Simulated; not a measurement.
# Sb2Pb2Ba2, a composed functional: a self-consistent calculation at fixed positions

Program: an electronic-structure code (development build), plane waves with its own PAW datasets. The cell is a known structure type with other elements put in, at an estimated volume. It was generated, and needn't be a real material.

## Input

Lengths are in Å, energies in eV and positions fractional. Keys for the starting density, mixing and convergence are left out.

```yaml
crystal:
  lattice:
    - [5.032404, 0.0, 0.0]
    - [-2.516202, 4.358192, 0.0]
    - [0.0, 0.0, 10.190592]
  atoms:
    - { symbol: Sb, position: [0.3333, 0.6667, 0.75] }
    - { symbol: Sb, position: [0.6666, 0.3333, 0.25] }
    - { symbol: Pb, position: [0.3333, 0.6667, 0.25] }
    - { symbol: Pb, position: [0.6666, 0.3333, 0.75] }
    - { symbol: Ba, position: [0.0, 0.0, 0.0] }
    - { symbol: Ba, position: [0.0, 0.0, 0.5] }
kpoints:
  mp_grid: { grid: [3, 3, 1], shift: [0, 0, 0] }
magnetization:
  spin_polarized: false
scf:
  occupations: { method: fermi_dirac }
hamiltonian:
  pseudopotentials: { kind: paw }
  xc:
    exchange: hjs_pbesol
    correlation: pbesol
    exx: { coeff: 0.208, omega: 0.19 }
basis:
  ecutwfc: 420
```

## Result

The hybrid ran on the mesh above. Its free energy and density were then corrected to a 4×4×2 mesh, by adding the change that a PBEsol run showed between the two meshes.

- Free energy: -48213.6301 eV per cell, -8035.6050 eV per atom (its zero depends on the PAW datasets)
- Valence electrons: 78
- k-points at the start of the run: 4
- Spin: not polarised

Electrons near each atom are the smooth valence density's integral over a sphere (radii in Å: Sb 1.40, Pb 1.40, Ba 1.40). The spheres may overlap, only waves up to 11 Å⁻¹ are summed, and the values aren't ionic charges.

| Atom | Electrons |
|---|---|
| Sb 1 | 13.14 |
| Sb 2 | 13.14 |
| Pb 3 | 12.13 |
| Pb 4 | 12.13 |
| Ba 5 | 7.31 |
| Ba 6 | 7.31 |

Long-wave Fourier components of the smooth valence density, as its integral over the cell times exp(-iG·r), in electrons:

| h k l | d, Å | Re | Im |
|---|---|---|---|
| 0 0 2 | 5.095 | -33.3 | 0.00 |
| 0 1 0 | 4.358 | -10.4 | 0.00 |
| 1 0 0 | 4.358 | -10.4 | -0.01 |
| 1 -1 0 | 4.358 | -10.4 | -0.01 |
| 0 1 1 | 4.007 | -2.22 | 0.00 |
| 0 1 -1 | 4.007 | 2.22 | 0.00 |
| 1 0 1 | 4.007 | 2.22 | 0.00 |
| 1 0 -1 | 4.007 | -2.22 | 0.00 |
| 1 -1 1 | 4.007 | -2.22 | 0.00 |
| 1 -1 -1 | 4.007 | 2.22 | 0.00 |
| 0 1 2 | 3.312 | 25.8 | 0.00 |
| 0 1 -2 | 3.312 | 25.8 | 0.00 |
| 1 0 2 | 3.312 | 25.8 | 0.01 |
| 1 0 -2 | 3.312 | 25.8 | 0.01 |

This state isn't known to be the ground state.
